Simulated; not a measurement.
# La4Zn2P4, a composed functional: a self-consistent calculation at fixed positions

Program: an electronic-structure code (development build), plane waves with its own PAW datasets. The cell is a known structure type with other elements put in, at an estimated volume. It was generated, and needn't be a real material.

## Input

Lengths are in Å, energies in eV and positions fractional. Keys for the starting density, mixing and convergence are left out.

```yaml
crystal:
  lattice:
    - [4.172552, 0.0, 0.0]
    - [2.086276, -7.952688, 0.0]
    - [0.0, 0.0, -7.291803]
  atoms:
    - { symbol: La, position: [0.70535, 0.5893, 0.53265] }
    - { symbol: La, position: [0.29465, 0.4107, 0.03265] }
    - { symbol: La, position: [0.53542, 0.92916, 0.20223] }
    - { symbol: La, position: [0.46458, 0.07084, 0.70223] }
    - { symbol: Zn, position: [0.90593, 0.18814, 0.35003] }
    - { symbol: Zn, position: [0.09407, 0.81186, 0.85003] }
    - { symbol: P, position: [0.93936, 0.12128, 0.9999] }
    - { symbol: P, position: [0.06064, 0.87872, 0.4999] }
    - { symbol: P, position: [0.66727, 0.66546, 0.9285] }
    - { symbol: P, position: [0.33273, 0.33454, 0.4285] }
kpoints:
  mp_grid: { grid: [5, 3, 3], shift: [0.5, 0.5, 0.5] }
magnetization:
  spin_polarized: false
scf:
  occupations: { method: gaussian, width: 0.1515 }
  lower_state_search: "off"
hamiltonian:
  pseudopotentials: { kind: paw }
  xc: { exchange: pbe, correlation: none }
basis:
  ecutwfc: 420
```

## Result

- Free energy: -34185.4874 eV per cell, -3418.5487 eV per atom (its zero depends on the PAW datasets)
- Energy extrapolated to zero smearing: -34185.4409 eV per cell
- Valence electrons: 88
- k-points at the start of the run: 16
- Spin: not polarised

Electrons near each atom are the smooth valence density's integral over a sphere (radii in Å: La 1.40, Zn 1.40, P 1.39). The spheres may overlap, only waves up to 11 Å⁻¹ are summed, and the values aren't ionic charges.

| Atom | Electrons |
|---|---|
| La 1 | 8.22 |
| La 2 | 8.22 |
| La 3 | 8.30 |
| La 4 | 8.30 |
| Zn 5 | 11.37 |
| Zn 6 | 11.37 |
| P 7 | 4.61 |
| P 8 | 4.61 |
| P 9 | 4.64 |
| P 10 | 4.64 |

Long-wave Fourier components of the smooth valence density, as its integral over the cell times exp(-iG·r), in electrons:

| h k l | d, Å | Re | Im |
|---|---|---|---|
| 0 1 0 | 7.953 | 11.5 | 0.00 |
| 0 1 1 | 5.375 | -13.9 | 6.00 |
| 0 1 -1 | 5.375 | 13.9 | 6.00 |
| 1 0 0 | 4.036 | 3.56 | 0.00 |
| 1 1 0 | 4.036 | 3.56 | 0.00 |
| 0 2 0 | 3.976 | -3.66 | 0.00 |
| 0 0 2 | 3.646 | 3.80 | 11.3 |
| 1 0 1 | 3.531 | 6.46 | -9.07 |
| 1 0 -1 | 3.531 | -6.46 | -9.07 |
| 1 1 1 | 3.531 | -6.46 | 9.07 |
| 1 1 -1 | 3.531 | 6.46 | 9.07 |
| 0 2 1 | 3.491 | 1.00 | 9.85 |
| 0 2 -1 | 3.491 | -1.00 | 9.85 |
| 0 1 2 | 3.314 | -14.4 | 2.95 |

This state isn't known to be the ground state.
